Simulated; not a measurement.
# Cs2Sb2O4, BLYP: a self-consistent calculation at fixed positions

Program: an electronic-structure code (development build), plane waves with its own PAW datasets. The cell is a known structure type with other elements put in, at an estimated volume, with no exact symmetry. It was generated, and needn't be a real material.

## Input

Lengths are in Å, energies in eV and positions fractional. Keys for the starting density, mixing and convergence are left out.

```yaml
crystal:
  lattice:
    - [3.97593364, 4.83834165, 0.02590152]
    - [3.9831095, -4.84429167, 0.03497435]
    - [2.85905945, 0.00223101, -4.67633362]
  atoms:
    - { symbol: Cs, position: [0.659599, 0.376547, 0.7464] }
    - { symbol: Cs, position: [0.359031, 0.661748, 0.229816] }
    - { symbol: Sb, position: [0.075396, 0.918748, 0.742245] }
    - { symbol: Sb, position: [0.934918, 0.091988, 0.247879] }
    - { symbol: O, position: [0.78479, 0.868523, 0.723804] }
    - { symbol: O, position: [0.129592, 0.219629, 0.813392] }
    - { symbol: O, position: [0.211681, 0.139479, 0.268883] }
    - { symbol: O, position: [0.861769, 0.775383, 0.242385] }
kpoints:
  mp_grid: { grid: [3, 3, 4], shift: [0.5, 0.0, 0.0] }
magnetization:
  spin_polarized: false
scf:
  occupations: { method: fermi_dirac }
  lower_state_search: "off"
hamiltonian:
  pseudopotentials: { kind: paw }
  xc: blyp
basis:
  ecutwfc: 420
```

## Result

- Free energy: -26659.1257 eV per cell, -3332.3907 eV per atom (its zero depends on the PAW datasets)
- Energy extrapolated to zero smearing: -26659.1257 eV per cell
- Valence electrons: 72
- k-points at the start of the run: 19
- Spin: not polarised

Electrons near each atom are the smooth valence density's integral over a sphere (radii in Å: Cs 1.40, Sb 1.40, O 0.95). The spheres may overlap, only waves up to 11 Å⁻¹ are summed, and the values aren't ionic charges.

| Atom | Electrons |
|---|---|
| Cs 1 | 6.73 |
| Cs 2 | 6.71 |
| Sb 3 | 13.53 |
| Sb 4 | 13.98 |
| O 5 | 5.79 |
| O 6 | 5.71 |
| O 7 | 5.86 |
| O 8 | 5.69 |

Long-wave Fourier components of the smooth valence density, as the integral over the cell of the density times exp(-iG·r), in electrons:

| h k l | d, Å | Re | Im |
|---|---|---|---|
| 0 1 0 | 5.583 | 22.7 | 0.06 |
| 1 0 0 | 5.571 | 25.0 | 0.02 |
| 1 -1 0 | 4.841 | 28.8 | 0.28 |
| 1 0 1 | 4.698 | -1.08 | -1.99 |
| 0 0 1 | 4.698 | 0.99 | -0.48 |
| 0 1 1 | 4.697 | -2.46 | -2.08 |
| 1 1 1 | 3.864 | -2.60 | -0.93 |
| 1 1 0 | 3.411 | 14.9 | -2.75 |
| 1 -1 1 | 3.375 | 14.0 | 1.62 |
| 1 -1 -1 | 3.368 | -13.4 | 1.84 |
| 0 1 -1 | 3.023 | 1.91 | -1.49 |
| 0 2 1 | 3.022 | -29.6 | 1.69 |
| 2 0 1 | 3.019 | 25.1 | -1.85 |
| 1 0 -1 | 3.019 | -0.08 | -1.26 |

This state isn't known to be the ground state.
